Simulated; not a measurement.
# NbRb2, PBE: a self-consistent calculation at fixed positions

Program: an electronic-structure code (development build), plane waves with its own PAW datasets. The system is an isolated atom, molecule or cluster in a periodic box.

## Input

Lengths are in Å, energies in eV and positions fractional. Keys for the starting density, mixing and convergence are left out.

```yaml
crystal:
  lattice:
    - [11.70391, 0.0, 0.0]
    - [0.0, 11.70391, 0.0]
    - [0.0, 0.0, 11.70391]
  atoms:
    - { symbol: Nb, position: [0.5, 0.5, 0.5] }
    - { symbol: Rb, position: [0.700642411, 0.5, 0.646935256] }
    - { symbol: Rb, position: [0.600321206, 0.673761405, 0.353064744] }
kpoints:
  mp_grid: { grid: [1, 1, 1], shift: [0.0, 0.0, 0.0] }
magnetization:
  spin_polarized: false
scf:
  occupations: { method: gaussian, width: 0.0157 }
  lower_state_search: "off"
hamiltonian:
  pseudopotentials: { kind: paw }
  xc: pbe
total_charge: 1
basis:
  ecutwfc: 420
```

## Result

- Free energy: -11075.6801 eV per cell, -3691.8934 eV per atom (its zero depends on the PAW datasets)
- Energy extrapolated to zero smearing: -11075.6721 eV per cell
- Valence electrons: 30
- k-points at the start of the run: 1
- Spin: not polarised

Electrons near each atom are the smooth valence density's integral over a sphere (radii in Å: Nb 1.40, Rb 1.40). The spheres may overlap, only waves up to 11 Å⁻¹ are summed, and the values aren't ionic charges.

| Atom | Electrons |
|---|---|
| Nb 1 | 11.03 |
| Rb 2 | 7.47 |
| Rb 3 | 7.47 |

Long-wave Fourier components of the smooth valence density, as its integral over the cell times exp(-iG·r), in electrons:

| h k l | d, Å | Re | Im |
|---|---|---|---|
| 0 0 1 | 11.704 | -22.2 | 0.00 |
| 0 1 0 | 11.704 | -24.2 | 7.13 |
| 1 0 0 | 11.704 | -21.5 | 12.4 |
| 0 1 1 | 8.276 | 23.9 | -7.37 |
| 0 1 -1 | 8.276 | 13.4 | -0.99 |
| 1 0 1 | 8.276 | 14.9 | -4.28 |
| 1 0 -1 | 8.276 | 19.2 | -10.2 |
| 1 1 0 | 8.276 | 13.2 | -14.9 |
| 1 -1 0 | 8.276 | 21.0 | -3.91 |
| 1 1 1 | 6.757 | -12.2 | 11.3 |
| 1 1 -1 | 6.757 | -11.8 | 6.20 |
| 1 -1 1 | 6.757 | -8.64 | -1.04 |
| 1 -1 -1 | 6.757 | -24.6 | 5.64 |
| 0 0 2 | 5.852 | 7.12 | 0.00 |

This state isn't known to be the ground state.
